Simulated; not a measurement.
# Na2Fe2F6, r2SCAN +U: a self-consistent calculation at fixed positions

Program: an electronic-structure code (development build), plane waves with its own PAW datasets. The cell is strained, with displaced atoms. It was generated, and needn't be a real material.

## Input

Lengths are in Å, energies in eV and positions fractional. Keys for the starting density, mixing and convergence are left out.

```yaml
crystal:
  lattice:
    - [3.133428, 0.005086, 0.03149]
    - [1.55844, -5.352057, 0.113188]
    - [-0.074855, 0.142388, -7.70499]
  atoms:
    - { symbol: Na, position: [0.81592, 0.469798, 0.754159] }
    - { symbol: Na, position: [0.250871, 0.474676, 0.267136] }
    - { symbol: Fe, position: [0.963599, 0.982662, 0.014147] }
    - { symbol: Fe, position: [0.984448, 2.8e-05, 0.489044] }
    - { symbol: F, position: [0.087485, 0.829354, 0.798775] }
    - { symbol: F, position: [0.97282, 0.209146, 0.251501] }
    - { symbol: F, position: [0.677128, 0.736781, 0.057601] }
    - { symbol: F, position: [0.302661, 0.328082, 0.533685] }
    - { symbol: F, position: [0.358385, 0.253921, 0.914501] }
    - { symbol: F, position: [0.593658, 0.749358, 0.47256] }
kpoints:
  mp_grid: { grid: [6, 4, 3], shift: [0.0, 0.0, 0.0] }
magnetization:
  spin_polarized: true
  magnetic_field: 4.14
scf:
  occupations: { method: fermi_dirac }
hamiltonian:
  pseudopotentials: { kind: paw }
  xc: r2scan
  hubbard:
    projectors: all-electron-ortho-atomic
    sites: [{ species: Fe, l: d, u_eff: 5.75 }]
basis:
  ecutwfc: 500
```

## Result

- Free energy: -16812.7772 eV per cell, -1681.2777 eV per atom (its zero depends on the PAW datasets)
- Energy extrapolated to zero smearing: -16812.7772 eV per cell
- Valence electrons: 92
- k-points at the start of the run: 38
- Spin: collinear
- Total spin moment of the cell: about 8.0 μB

Electrons near each atom are the smooth valence density's integral over a sphere (radii in Å: Na 1.40, Fe 1.40, F 0.96). The spheres may overlap, only waves up to 11 Å⁻¹ are summed, and the values aren't ionic charges. The spin moments are the program's own, from other spheres that don't overlap.

| Atom | Electrons | Spin moment, μB |
|---|---|---|
| Na 1 | 8.34 | 0.00 |
| Na 2 | 8.60 | 0.00 |
| Fe 3 | 15.57 | 3.30 |
| Fe 4 | 14.82 | 3.50 |
| F 5 | 6.78 | 0.05 |
| F 6 | 6.77 | 0.03 |
| F 7 | 6.77 | 0.04 |
| F 8 | 6.71 | 0.02 |
| F 9 | 6.72 | 0.03 |
| F 10 | 6.74 | 0.04 |

Long-wave Fourier components of the smooth valence density, as its integral over the cell times exp(-iG·r), in electrons:

| h k l | d, Å | Re | Im |
|---|---|---|---|
| 0 0 1 | 7.700 | 0.29 | -1.17 |
| 0 1 0 | 5.352 | 13.0 | -1.12 |
| 0 1 -1 | 4.472 | 7.20 | 4.30 |
| 0 1 1 | 4.321 | 0.50 | 1.70 |
| 0 0 2 | 3.850 | 18.1 | 6.03 |
| 0 1 -2 | 3.181 | 26.9 | 6.60 |
| 0 1 2 | 3.072 | 31.6 | 7.80 |
| 1 0 0 | 3.010 | 22.6 | -0.42 |
| 1 1 0 | 3.004 | 10.6 | 2.84 |
| 1 1 -1 | 2.827 | -1.84 | 4.16 |
| 1 0 -1 | 2.812 | 5.31 | 4.80 |
| 1 0 1 | 2.795 | -1.01 | 3.89 |
| 1 1 1 | 2.771 | 0.97 | 2.85 |
| 0 2 0 | 2.676 | 7.18 | 12.2 |

This state isn't known to be the ground state.
